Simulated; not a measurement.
# O6Ba2YRu, r2SCAN: a self-consistent calculation at fixed positions

Program: an electronic-structure code (development build), plane waves with its own PAW datasets. The cell is a slab in vacuum. It was generated, and needn't be a real material.

## Input

Lengths are in Å, energies in eV and positions fractional. Keys for the starting density, mixing and convergence are left out.

```yaml
crystal:
  lattice:
    - [5.763458, 0.0, 0.0]
    - [3.178012, -4.95382, 0.0]
    - [0.0, 0.0, 20.54090712]
  atoms:
    - { symbol: O, position: [0.445055, 0.425648, 0.51818119] }
    - { symbol: O, position: [0.284465, 0.787217, 0.42990161] }
    - { symbol: O, position: [0.81464, 0.7682, 0.41380841] }
    - { symbol: O, position: [0.921972, 0.441801, 0.5225454] }
    - { symbol: O, position: [0.801604, 0.329732, 0.41730369] }
    - { symbol: O, position: [0.438144, 0.935918, 0.52645933] }
    - { symbol: Ba, position: [0.366784, 0.280173, 0.42212721] }
    - { symbol: Ba, position: [0.961887, 0.93344, 0.52797129] }
    - { symbol: "Y", position: [0.239969, 0.284775, 0.5861916] }
    - { symbol: Ru, position: [0.614676, 0.64487, 0.48032342] }
kpoints:
  mp_grid: { grid: [4, 4, 1], shift: [0.5, 0.0, 0.0] }
magnetization:
  spin_polarized: true
scf:
  occupations: { method: fermi_dirac }
hamiltonian:
  pseudopotentials: { kind: paw }
  xc: r2scan
efield:
  axis: 3
  dipole_correction: true
  amplitude: -0.126
basis:
  ecutwfc: 500
```

## Result

- Free energy: -25091.1209 eV per cell, -2509.1121 eV per atom (its zero depends on the PAW datasets)
- Energy extrapolated to zero smearing: -25091.0620 eV per cell
- Valence electrons: 83
- k-points at the start of the run: 8
- Spin: collinear
- Total spin moment of the cell: about 2.6 μB

Electrons near each atom are the smooth valence density's integral over a sphere (radii in Å: O 0.95, Ba 1.40, Y 1.40, Ru 1.40). The spheres may overlap, only waves up to 11 Å⁻¹ are summed, and the values aren't ionic charges. The spin moments are the program's own, from other spheres that don't overlap.

| Atom | Electrons | Spin moment, μB |
|---|---|---|
| O 1 | 5.73 | 0.02 |
| O 2 | 5.61 | 0.35 |
| O 3 | 5.47 | 0.35 |
| O 4 | 5.91 | 0.06 |
| O 5 | 5.50 | 0.51 |
| O 6 | 5.91 | 0.08 |
| Ba 7 | 7.45 | 0.01 |
| Ba 8 | 7.41 | 0.00 |
| Y 9 | 9.15 | 0.00 |
| Ru 10 | 16.48 | 1.02 |

Long-wave Fourier components of the smooth valence density, as its integral over the cell times exp(-iG·r), in electrons:

| h k l | d, Å | Re | Im |
|---|---|---|---|
| 0 0 1 | 20.541 | -76.5 | -5.45 |
| 0 0 2 | 10.271 | 59.3 | 9.34 |
| 0 0 3 | 6.847 | -37.3 | -10.2 |
| 0 0 4 | 5.135 | 16.7 | 7.38 |
| 1 1 0 | 5.109 | -7.08 | -10.3 |
| 1 1 1 | 4.958 | 4.40 | 7.16 |
| 1 1 -1 | 4.958 | 7.13 | 14.1 |
| 0 1 0 | 4.954 | -10.7 | 2.57 |
| 1 0 0 | 4.851 | -9.80 | 1.01 |
| 0 1 1 | 4.816 | 14.8 | -1.99 |
| 0 1 -1 | 4.816 | 5.42 | -5.17 |
| 1 0 1 | 4.721 | 15.4 | 0.41 |
| 1 0 -1 | 4.721 | 4.11 | -3.75 |
| 1 1 2 | 4.575 | 0.25 | -5.26 |

This state isn't known to be the ground state.
